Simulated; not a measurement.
# PtMn, a composed functional: a self-consistent calculation at fixed positions

Program: an electronic-structure code (development build), plane waves with its own PAW datasets. The cell is strained, with displaced atoms. It was generated, and needn't be a real material.

## Input

Lengths are in Å, energies in eV and positions fractional. Keys for the starting density, mixing and convergence are left out.

```yaml
crystal:
  lattice:
    - [2.741893, -0.020472, -0.009305]
    - [-0.020472, 2.7767, 0.006275]
    - [-0.012034, 0.008115, 3.514627]
  atoms:
    - { symbol: Pt, position: [0.536383, 0.572165, 0.561731], spin: 0.0 }
    - { symbol: Mn, position: [0.038174, 0.003599, 0.021734], spin: 4.5 }
kpoints:
  mp_grid: { grid: [4, 4, 3], shift: [0, 0, 0] }
magnetization:
  spin_polarized: true
scf:
  occupations: { method: fermi_dirac }
hamiltonian:
  pseudopotentials: { kind: paw }
  xc: { exchange: pbe, correlation: pbe, exx: { coeff: 0.078 } }
basis:
  ecutwfc: 420
```

## Result

The hybrid ran on the mesh above. Its free energy and density were then corrected to a 7×6×5 mesh, by adding the change that a PBE run showed between the two meshes.

- Free energy: -16421.6167 eV per cell, -8210.8083 eV per atom (its zero depends on the PAW datasets)
- Valence electrons: 33
- k-points at the start of the run: 26
- Spin: collinear
- Total spin moment of the cell: about 4.7 μB

Electrons near each atom are the smooth valence density's integral over a sphere (radii in Å: Pt 1.40, Mn 1.40). The spheres may overlap, only waves up to 11 Å⁻¹ are summed, and the values aren't ionic charges. The spin moments are the program's own, from other spheres that don't overlap.

| Atom | Electrons | Spin moment, μB |
|---|---|---|
| Pt 1 | 17.38 | 0.46 |
| Mn 2 | 14.79 | 3.65 |

Long-wave Fourier components of the smooth valence density, as its integral over the cell times exp(-iG·r), in electrons:

| h k l | d, Å | Re | Im |
|---|---|---|---|
| 0 0 1 | 3.514 | -0.23 | 3.16 |
| 0 1 0 | 2.776 | 0.85 | 4.21 |
| 1 0 0 | 2.742 | -0.14 | -0.08 |
| 0 1 1 | 2.183 | 12.9 | -6.76 |
| 0 1 -1 | 2.174 | 15.4 | 0.46 |
| 1 0 -1 | 2.169 | 15.2 | 0.32 |
| 1 0 1 | 2.155 | 13.4 | -7.12 |
| 1 -1 0 | 1.965 | 13.2 | -0.21 |
| 1 1 0 | 1.937 | 11.7 | -5.68 |
| 0 0 2 | 1.757 | 9.70 | -5.15 |
| 1 -1 -1 | 1.721 | 2.51 | -3.22 |
| 1 -1 1 | 1.710 | 1.35 | -1.44 |
| 1 1 -1 | 1.697 | 1.85 | 0.54 |
| 1 1 1 | 1.695 | 3.58 | 1.55 |

This state isn't known to be the ground state.
